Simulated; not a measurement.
# HgMn, PBE0: a self-consistent calculation at fixed positions

Program: an electronic-structure code (development build), plane waves with its own PAW datasets. The cell matches entry 1522568 of the Crystallography Open Database, at 1.016 times its volume per atom.

## Input

Lengths are in Å, energies in eV and positions fractional. Keys for the starting density, mixing and convergence are left out.

```yaml
crystal:
  lattice:
    - [3.305997, 0.0, 0.0]
    - [0.0, 3.305997, 0.0]
    - [0.0, 0.0, 3.331134]
  atoms:
    - { symbol: Hg, position: [0.0, 0.0, 0.0] }
    - { symbol: Mn, position: [0.5, 0.5, 0.5], spin: 4.5 }
kpoints:
  mp_grid: { grid: [5, 5, 5], shift: [0, 0, 0] }
magnetization:
  spin_polarized: true
scf:
  occupations: { method: cold, width: 0.0584 }
hamiltonian:
  pseudopotentials: { kind: paw }
  xc: pbe0
basis:
  ecutwfc: 420
```

## Result

- Free energy: -17712.1055 eV per cell, -8856.0527 eV per atom (its zero depends on the PAW datasets)
- Energy extrapolated to zero smearing: -17712.1055 eV per cell
- Valence electrons: 35
- k-points at the start of the run: 18
- Spin: collinear
- Total spin moment of the cell: about 4.4 μB

Electrons near each atom are the smooth valence density's integral over a sphere (radii in Å: Hg 1.40, Mn 1.40). The spheres may overlap, only waves up to 11 Å⁻¹ are summed, and the values aren't ionic charges. The spin moments are the program's own, from other spheres that don't overlap.

| Atom | Electrons | Spin moment, μB |
|---|---|---|
| Hg 1 | 18.73 | -0.03 |
| Mn 2 | 13.96 | 4.41 |

Long-wave Fourier components of the smooth valence density, as its integral over the cell times exp(-iG·r), in electrons:

| h k l | d, Å | Re | Im |
|---|---|---|---|
| 0 0 1 | 3.331 | 2.64 | 0.00 |
| 0 1 0 | 3.306 | 2.60 | 0.00 |
| 1 0 0 | 3.306 | 2.60 | 0.00 |
| 0 1 1 | 2.346 | 18.3 | 0.00 |
| 0 1 -1 | 2.346 | 18.3 | 0.00 |
| 1 0 1 | 2.346 | 18.3 | 0.00 |
| 1 0 -1 | 2.346 | 18.3 | 0.00 |
| 1 1 0 | 2.338 | 18.3 | 0.00 |
| 1 -1 0 | 2.338 | 18.3 | 0.00 |
| 1 1 1 | 1.913 | -0.07 | 0.00 |
| 1 1 -1 | 1.913 | -0.07 | 0.00 |
| 1 -1 1 | 1.913 | -0.07 | 0.00 |
| 1 -1 -1 | 1.913 | -0.07 | 0.00 |
| 0 0 2 | 1.666 | 11.7 | 0.00 |

This state isn't known to be the ground state.
